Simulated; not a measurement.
# LaGe, PBE: a self-consistent calculation at fixed positions

Program: an electronic-structure code (development build), plane waves with its own PAW datasets. The cell is a known structure type with other elements put in, at an estimated volume. It was generated, and needn't be a real material.

## Input

Lengths are in Å, energies in eV and positions fractional. Keys for the starting density, mixing and convergence are left out.

```yaml
crystal:
  lattice:
    - [0.0, 2.982248, 2.982248]
    - [2.982248, 0.0, 2.982248]
    - [2.982248, 2.982248, 0.0]
  atoms:
    - { symbol: La, position: [0.0, 0.0, 0.0] }
    - { symbol: Ge, position: [0.5, 0.5, 0.5] }
kpoints:
  mp_grid: { grid: [5, 5, 5], shift: [0.0, 0.0, 0.0] }
magnetization:
  spin_polarized: false
scf:
  occupations: { method: fermi_dirac, width: 0.0215 }
  lower_state_search: "off"
hamiltonian:
  pseudopotentials: { kind: paw }
  xc: pbe
basis:
  ecutwfc: 420
```

## Result

- Free energy: -10546.1039 eV per cell, -5273.0519 eV per atom (its zero depends on the PAW datasets)
- Energy extrapolated to zero smearing: -10546.1003 eV per cell
- Valence electrons: 25
- k-points at the start of the run: 10
- Spin: not polarised

Electrons near each atom are the smooth valence density's integral over a sphere (radii in Å: La 1.40, Ge 1.40). The spheres may overlap, only waves up to 11 Å⁻¹ are summed, and the values aren't ionic charges.

| Atom | Electrons |
|---|---|
| La 1 | 8.28 |
| Ge 2 | 13.10 |

Long-wave Fourier components of the smooth valence density, as the integral over the cell of the density times exp(-iG·r), in electrons:

| h k l | d, Å | Re | Im |
|---|---|---|---|
| 0 0 1 | 3.444 | -5.50 | 0.00 |
| 0 1 0 | 3.444 | -5.50 | 0.00 |
| 1 0 0 | 3.444 | -5.50 | 0.00 |
| 1 1 1 | 3.444 | -5.50 | 0.00 |
| 0 1 1 | 2.982 | 13.6 | 0.00 |
| 1 0 1 | 2.982 | 13.6 | 0.00 |
| 1 1 0 | 2.982 | 13.6 | 0.00 |
| 0 1 -1 | 2.109 | 9.30 | 0.00 |
| 1 0 -1 | 2.109 | 9.30 | 0.00 |
| 1 1 2 | 2.109 | 9.30 | 0.00 |
| 1 -1 0 | 2.109 | 9.30 | 0.00 |
| 1 2 1 | 2.109 | 9.30 | 0.00 |
| 2 1 1 | 2.109 | 9.30 | 0.00 |
| 0 1 2 | 1.798 | -5.76 | 0.00 |

This state isn't known to be the ground state.
